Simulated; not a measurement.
# Ni4Ti4O12, PBE +U: a self-consistent calculation at fixed positions

Program: an electronic-structure code (development build), plane waves with its own PAW datasets. The cell matches entry 1010026 of the Crystallography Open Database, at 1.027 times its volume per atom.

## Input

Lengths are in Å, energies in eV and positions fractional. Keys for the starting density, mixing and convergence are left out.

```yaml
crystal:
  lattice:
    - [10.99679659, 0.0, 0.0]
    - [3.14352006, 4.51116845, 0.0]
    - [3.14352006, 1.64095409, 4.2021282]
  atoms:
    - { symbol: Ni, position: [0.1765, 0.353, 0.353], spin: -2.0 }
    - { symbol: Ni, position: [0.6765, 0.353, 0.353], spin: -2.0 }
    - { symbol: Ni, position: [0.3235, 0.647, 0.647], spin: 2.0 }
    - { symbol: Ni, position: [0.8235, 0.647, 0.647], spin: 2.0 }
    - { symbol: Ti, position: [0.071, 0.142, 0.142], spin: 1.0 }
    - { symbol: Ti, position: [0.571, 0.142, 0.142], spin: -1.0 }
    - { symbol: Ti, position: [0.429, 0.858, 0.858], spin: -1.0 }
    - { symbol: Ti, position: [0.929, 0.858, 0.858], spin: 1.0 }
    - { symbol: O, position: [0.2775, 0.945, 0.25] }
    - { symbol: O, position: [0.7775, 0.945, 0.25] }
    - { symbol: O, position: [0.125, 0.555, 0.945] }
    - { symbol: O, position: [0.625, 0.555, 0.945] }
    - { symbol: O, position: [0.4725, 0.25, 0.555] }
    - { symbol: O, position: [0.9725, 0.25, 0.555] }
    - { symbol: O, position: [0.2225, 0.055, 0.75] }
    - { symbol: O, position: [0.7225, 0.055, 0.75] }
    - { symbol: O, position: [0.375, 0.445, 0.055] }
    - { symbol: O, position: [0.875, 0.445, 0.055] }
    - { symbol: O, position: [0.0275, 0.75, 0.445] }
    - { symbol: O, position: [0.5275, 0.75, 0.445] }
kpoints:
  mp_grid: { grid: [2, 4, 4], shift: [0.0, 0.5, 0.5] }
magnetization:
  spin_polarized: true
scf:
  occupations: { method: fermi_dirac }
hamiltonian:
  pseudopotentials: { kind: paw }
  xc: pbe
  hubbard:
    projectors: all-electron-ortho-atomic
    sites:
      - { species: Ni, l: d, u_eff: 2.51 }
      - { species: Ti, l: d, u_eff: 4.36 }
basis:
  ecutwfc: 420
```

## Result

- Free energy: -40160.8673 eV per cell, -2008.0434 eV per atom (its zero depends on the PAW datasets)
- Energy extrapolated to zero smearing: -40160.8673 eV per cell
- Valence electrons: 192
- k-points at the start of the run: 16
- Spin: collinear
- Total spin moment of the cell: about 0.0 μB

Electrons near each atom are the smooth valence density's integral over a sphere (radii in Å: Ni 1.38, Ti 1.40, O 0.95). The spheres may overlap, only waves up to 11 Å⁻¹ are summed, and the values aren't ionic charges. The spin moments are the program's own, from other spheres that don't overlap.

| Atom | Electrons | Spin moment, μB |
|---|---|---|
| Ni 1 | 17.79 | -1.58 |
| Ni 2 | 17.79 | -1.58 |
| Ni 3 | 17.79 | 1.58 |
| Ni 4 | 17.79 | 1.58 |
| Ti 5 | 11.39 | 0.02 |
| Ti 6 | 11.39 | 0.02 |
| Ti 7 | 11.39 | -0.02 |
| Ti 8 | 11.39 | -0.02 |
| O 9 | 5.73 | 0.00 |
| O 10 | 5.73 | 0.00 |
| O 11 | 5.73 | 0.00 |
| O 12 | 5.73 | 0.00 |
| O 13 | 5.73 | 0.00 |
| O 14 | 5.73 | 0.00 |
| O 15 | 5.73 | 0.00 |
| O 16 | 5.73 | 0.00 |
| O 17 | 5.73 | 0.00 |
| O 18 | 5.73 | 0.00 |
| O 19 | 5.73 | 0.00 |
| O 20 | 5.73 | 0.00 |

Long-wave Fourier components of the smooth valence density, as its integral over the cell times exp(-iG·r), in electrons:

| h k l | d, Å | Re | Im |
|---|---|---|---|
| 2 1 1 | 4.648 | 25.3 | 0.00 |
| 2 0 0 | 4.202 | -14.8 | 0.00 |
| 0 1 0 | 4.202 | -14.8 | 0.00 |
| 0 0 1 | 4.202 | -14.8 | 0.00 |
| 0 1 1 | 3.725 | -29.4 | 0.00 |
| 2 0 1 | 3.725 | -29.4 | 0.00 |
| 2 1 0 | 3.725 | -29.4 | 0.00 |
| 4 1 1 | 2.734 | -62.2 | 0.00 |
| 2 2 1 | 2.734 | -62.2 | 0.00 |
| 2 1 2 | 2.734 | -62.2 | 0.00 |
| 2 -1 0 | 2.544 | 51.0 | 0.00 |
| 2 0 -1 | 2.544 | 51.0 | 0.00 |
| 0 1 -1 | 2.544 | 51.0 | 0.00 |
| 4 2 1 | 2.357 | -1.34 | 0.00 |

This state isn't known to be the ground state.
